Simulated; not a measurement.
# Rb2Ru2O5, r2SCAN: a self-consistent calculation at fixed positions

Program: an electronic-structure code (development build), plane waves with its own PAW datasets. The cell is a known structure type with other elements put in, at an estimated volume. It was generated, and needn't be a real material.

## Input

Lengths are in Å, energies in eV and positions fractional. Keys for the starting density, mixing and convergence are left out.

```yaml
crystal:
  lattice:
    - [0.0, 3.793744, 0.0]
    - [5.634596, -1.896872, 0.0]
    - [1.244839, 0.0, -6.810056]
  atoms:
    - { symbol: Rb, position: [0.59812, 0.19624, 0.15275] }
    - { symbol: Rb, position: [0.40188, 0.80376, 0.84725] }
    - { symbol: Ru, position: [0.85229, 0.70458, 0.4103] }
    - { symbol: Ru, position: [0.14771, 0.29542, 0.5897] }
    - { symbol: O, position: [0.0, 0.0, 0.5] }
    - { symbol: O, position: [0.6772, 0.3544, 0.5224] }
    - { symbol: O, position: [0.3228, 0.6456, 0.4776] }
    - { symbol: O, position: [0.8767, 0.7534, 0.1609] }
    - { symbol: O, position: [0.1233, 0.2466, 0.8391] }
kpoints:
  mp_grid: { grid: [5, 3, 3], shift: [0.0, 0.0, 0.0] }
magnetization:
  spin_polarized: false
scf:
  occupations: { method: fermi_dirac }
  lower_state_search: "off"
hamiltonian:
  pseudopotentials: { kind: paw }
  xc: r2scan
basis:
  ecutwfc: 500
```

## Result

- Free energy: -21176.5534 eV per cell, -2352.9504 eV per atom (its zero depends on the PAW datasets)
- Energy extrapolated to zero smearing: -21176.4637 eV per cell
- Valence electrons: 80
- k-points at the start of the run: 23
- Spin: not polarised

Electrons near each atom are the smooth valence density's integral over a sphere (radii in Å: Rb 1.40, Ru 1.40, O 0.95). The spheres may overlap, only waves up to 11 Å⁻¹ are summed, and the values aren't ionic charges.

| Atom | Electrons |
|---|---|
| Rb 1 | 7.49 |
| Rb 2 | 7.49 |
| Ru 3 | 16.37 |
| Ru 4 | 16.37 |
| O 5 | 5.80 |
| O 6 | 5.79 |
| O 7 | 5.79 |
| O 8 | 5.79 |
| O 9 | 5.79 |

Long-wave Fourier components of the smooth valence density, as its integral over the cell times exp(-iG·r), in electrons:

| h k l | d, Å | Re | Im |
|---|---|---|---|
| 0 0 1 | 6.810 | -26.4 | 0.00 |
| 0 1 0 | 5.543 | -3.83 | 0.00 |
| 0 1 1 | 4.736 | 23.4 | 0.00 |
| 0 1 -1 | 3.964 | -4.61 | 0.00 |
| 1 0 0 | 3.589 | 12.4 | 0.00 |
| 1 -1 0 | 3.589 | 12.4 | 0.00 |
| 0 0 2 | 3.405 | 15.7 | 0.00 |
| 1 0 1 | 3.254 | 6.02 | 0.00 |
| 1 -1 -1 | 3.254 | 6.02 | 0.00 |
| 0 1 2 | 3.166 | -22.9 | 0.00 |
| 1 0 -1 | 3.102 | -27.9 | 0.00 |
| 1 -1 1 | 3.102 | -27.9 | 0.00 |
| 0 2 0 | 2.771 | -27.1 | 0.00 |
| 0 2 1 | 2.745 | -7.28 | 0.00 |

This state isn't known to be the ground state.
